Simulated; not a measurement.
# BAu3La, PBE: a self-consistent calculation at fixed positions

Program: an electronic-structure code (development build), plane waves with its own PAW datasets. The cell is a known structure type with other elements put in, then strained and with its atoms displaced. It was generated, and needn't be a real material.

## Input

Lengths are in Å, energies in eV and positions fractional. Keys for the starting density, mixing and convergence are left out.

```yaml
crystal:
  lattice:
    - [4.311241, 0.125005, -0.031584]
    - [0.125005, 4.423859, -0.070391]
    - [-0.031584, -0.070391, 4.593922]
  atoms:
    - { symbol: B, position: [0.496863, 0.474613, 0.475388] }
    - { symbol: Au, position: [0.992805, 0.586776, 0.489244] }
    - { symbol: Au, position: [0.470147, 0.021021, 0.48102] }
    - { symbol: Au, position: [0.574878, 0.50631, 0.998057] }
    - { symbol: La, position: [0.98515, 0.974131, 0.000802] }
kpoints:
  mp_grid: { grid: [4, 4, 4], shift: [0.5, 0.0, 0.0] }
magnetization:
  spin_polarized: false
scf:
  occupations: { method: fermi_dirac }
  lower_state_search: "off"
hamiltonian:
  pseudopotentials: { kind: paw }
  xc: pbe
basis:
  ecutwfc: 420
```

## Result

- Free energy: -45854.3634 eV per cell, -9170.8727 eV per atom (its zero depends on the PAW datasets)
- Energy extrapolated to zero smearing: -45854.3310 eV per cell
- Valence electrons: 71
- k-points at the start of the run: 32
- Spin: not polarised

Electrons near each atom are the smooth valence density's integral over a sphere (radii in Å: B 1.15, Au 1.40, La 1.40). The spheres may overlap, only waves up to 11 Å⁻¹ are summed, and the values aren't ionic charges.

| Atom | Electrons |
|---|---|
| B 1 | 3.08 |
| Au 2 | 18.14 |
| Au 3 | 18.13 |
| Au 4 | 18.06 |
| La 5 | 8.38 |

Long-wave Fourier components of the smooth valence density, as its integral over the cell times exp(-iG·r), in electrons:

| h k l | d, Å | Re | Im |
|---|---|---|---|
| 0 0 1 | 4.592 | -10.4 | -3.03 |
| 0 1 0 | 4.417 | -8.49 | 7.15 |
| 1 0 0 | 4.306 | -8.59 | 5.21 |
| 0 1 -1 | 3.233 | -8.38 | -2.59 |
| 1 1 0 | 3.175 | -6.62 | 0.69 |
| 1 0 -1 | 3.161 | -5.06 | 7.07 |
| 0 1 1 | 3.136 | -7.93 | -3.93 |
| 1 0 1 | 3.121 | -5.68 | 8.35 |
| 1 -1 0 | 2.999 | -4.88 | -15.6 |
| 1 1 -1 | 2.651 | 29.9 | -10.7 |
| 1 1 1 | 2.574 | 29.6 | -6.94 |
| 1 -1 1 | 2.525 | 27.4 | 5.97 |
| 1 -1 -1 | 2.498 | 28.4 | 2.74 |
| 0 0 2 | 2.296 | 28.6 | 3.63 |

This state isn't known to be the ground state.
